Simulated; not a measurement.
# Sc6Sb2Fe, a composed functional: a self-consistent calculation at fixed positions

Program: an electronic-structure code (development build), plane waves with its own PAW datasets. The cell matches entry 1531851 of the Crystallography Open Database, at 0.981 times its volume per atom.

## Input

Lengths are in Å, energies in eV and positions fractional. Keys for the starting density, mixing and convergence are left out.

```yaml
crystal:
  lattice:
    - [3.769479, 6.528924, 0.0]
    - [-3.769479, 6.528924, 0.0]
    - [0.0, 0.0, 3.91207]
  atoms:
    - { symbol: Sc, position: [0.234, 0.766, 0.0] }
    - { symbol: Sc, position: [0.766, 0.0, 0.0] }
    - { symbol: Sc, position: [0.0, 0.234, 0.0] }
    - { symbol: Sb, position: [0.3333, 0.3334, 0.0] }
    - { symbol: Sb, position: [0.6667, 0.6666, 0.0] }
    - { symbol: Sc, position: [0.605, 0.395, 0.5] }
    - { symbol: Sc, position: [0.395, 0.0, 0.5] }
    - { symbol: Sc, position: [0.0, 0.605, 0.5] }
    - { symbol: Fe, position: [0.0, 0.0, 0.5] }
kpoints:
  mp_grid: { grid: [3, 3, 5], shift: [0.0, 0.0, 0.0] }
magnetization:
  spin_polarized: false
scf:
  occupations: { method: fermi_dirac, width: 0.0302 }
  lower_state_search: "off"
hamiltonian:
  pseudopotentials: { kind: paw }
  xc: { exchange: { slater: 0.79, pbe: 0.21 }, correlation: pbe }
basis:
  ecutwfc: 420
```

## Result

- Free energy: -29547.7781 eV per cell, -3283.0865 eV per atom (its zero depends on the PAW datasets)
- Energy extrapolated to zero smearing: -29547.7673 eV per cell
- Valence electrons: 112
- k-points at the start of the run: 12
- Spin: not polarised

Electrons near each atom are the smooth valence density's integral over a sphere (radii in Å: Sc 1.40, Sb 1.40, Fe 1.40). The spheres may overlap, only waves up to 11 Å⁻¹ are summed, and the values aren't ionic charges.

| Atom | Electrons |
|---|---|
| Sc 1 | 9.65 |
| Sc 2 | 9.65 |
| Sc 3 | 9.65 |
| Sb 4 | 13.32 |
| Sb 5 | 13.32 |
| Sc 6 | 9.48 |
| Sc 7 | 9.48 |
| Sc 8 | 9.48 |
| Fe 9 | 15.76 |

Long-wave Fourier components of the smooth valence density, as its integral over the cell times exp(-iG·r), in electrons:

| h k l | d, Å | Re | Im |
|---|---|---|---|
| 0 1 0 | 6.529 | 7.66 | 0.00 |
| 1 0 0 | 6.529 | 7.68 | 0.00 |
| 1 1 0 | 6.529 | 7.68 | 0.00 |
| 0 0 1 | 3.912 | 8.41 | 0.00 |
| 1 -1 0 | 3.769 | 18.1 | -2.98 |
| 1 2 0 | 3.769 | 18.1 | -2.98 |
| 2 1 0 | 3.769 | 18.1 | 2.98 |
| 0 1 1 | 3.356 | -9.63 | 0.00 |
| 0 1 -1 | 3.356 | -9.63 | 0.00 |
| 1 0 1 | 3.356 | -9.61 | 0.00 |
| 1 0 -1 | 3.356 | -9.61 | 0.00 |
| 1 1 1 | 3.356 | -9.61 | 0.00 |
| 1 1 -1 | 3.356 | -9.61 | 0.00 |
| 0 2 0 | 3.264 | 6.02 | 0.00 |

This state isn't known to be the ground state.
